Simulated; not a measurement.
# I2Sb2Se4Mn2, PBE: a self-consistent calculation at fixed positions

Program: an electronic-structure code (development build), plane waves with its own PAW datasets. The cell is strained, with displaced atoms. It was generated, and needn't be a real material.

## Input

Lengths are in Å, energies in eV and positions fractional. Keys for the starting density, mixing and convergence are left out.

```yaml
crystal:
  lattice:
    - [-0.055554, 4.116414, 0.014771]
    - [6.880064, -2.149875, 0.032651]
    - [0.169717, -0.040058, -10.432596]
  atoms:
    - { symbol: I, position: [0.326092, 0.717094, 0.943401] }
    - { symbol: I, position: [0.598201, 0.26748, 0.076099] }
    - { symbol: Sb, position: [0.280154, 0.583783, 0.290337] }
    - { symbol: Sb, position: [0.684559, 0.423358, 0.668694] }
    - { symbol: Se, position: [0.060202, 0.133283, 0.748801] }
    - { symbol: Se, position: [0.885196, 0.851997, 0.272835] }
    - { symbol: Se, position: [0.382103, 0.733376, 0.582599] }
    - { symbol: Se, position: [0.621005, 0.295607, 0.457572] }
    - { symbol: Mn, position: [0.026849, 0.978885, 0.498144] }
    - { symbol: Mn, position: [0.043669, 0.038863, 0.004661] }
kpoints:
  mp_grid: { grid: [5, 3, 2], shift: [0.0, 0.5, 0.0] }
magnetization:
  spin_polarized: false
scf:
  occupations: { method: fermi_dirac }
  lower_state_search: "off"
hamiltonian:
  pseudopotentials: { kind: paw }
  xc: pbe
basis:
  ecutwfc: 420
```

## Result

- Free energy: -57665.9779 eV per cell, -5766.5978 eV per atom (its zero depends on the PAW datasets)
- Energy extrapolated to zero smearing: -57665.6668 eV per cell
- Valence electrons: 158
- k-points at the start of the run: 16
- Spin: not polarised

Electrons near each atom are the smooth valence density's integral over a sphere (radii in Å: I 1.40, Sb 1.40, Se 1.40, Mn 1.40). The spheres may overlap, only waves up to 11 Å⁻¹ are summed, and the values aren't ionic charges.

| Atom | Electrons |
|---|---|
| I 1 | 15.00 |
| I 2 | 15.08 |
| Sb 3 | 12.80 |
| Sb 4 | 12.98 |
| Se 5 | 14.81 |
| Se 6 | 14.93 |
| Se 7 | 14.79 |
| Se 8 | 15.03 |
| Mn 9 | 13.94 |
| Mn 10 | 14.06 |

Long-wave Fourier components of the smooth valence density, as its integral over the cell times exp(-iG·r), in electrons:

| h k l | d, Å | Re | Im |
|---|---|---|---|
| 0 0 1 | 10.433 | -11.5 | 0.05 |
| 0 1 0 | 6.850 | 12.1 | 0.18 |
| 0 1 1 | 5.753 | 18.3 | -2.48 |
| 0 1 -1 | 5.699 | -3.19 | -5.26 |
| 0 0 2 | 5.217 | 19.7 | -8.32 |
| 0 1 2 | 4.171 | 3.13 | -1.72 |
| 0 1 -2 | 4.130 | 25.7 | -9.73 |
| 1 -1 0 | 3.971 | 13.8 | -5.60 |
| 1 0 0 | 3.913 | 3.95 | -5.90 |
| 1 -1 -1 | 3.724 | 2.71 | 7.18 |
| 1 -1 1 | 3.699 | -6.93 | 4.34 |
| 1 0 -1 | 3.668 | -4.08 | -9.63 |
| 1 0 1 | 3.659 | 11.1 | -8.58 |
| 0 0 3 | 3.478 | 20.3 | 6.17 |

This state isn't known to be the ground state.
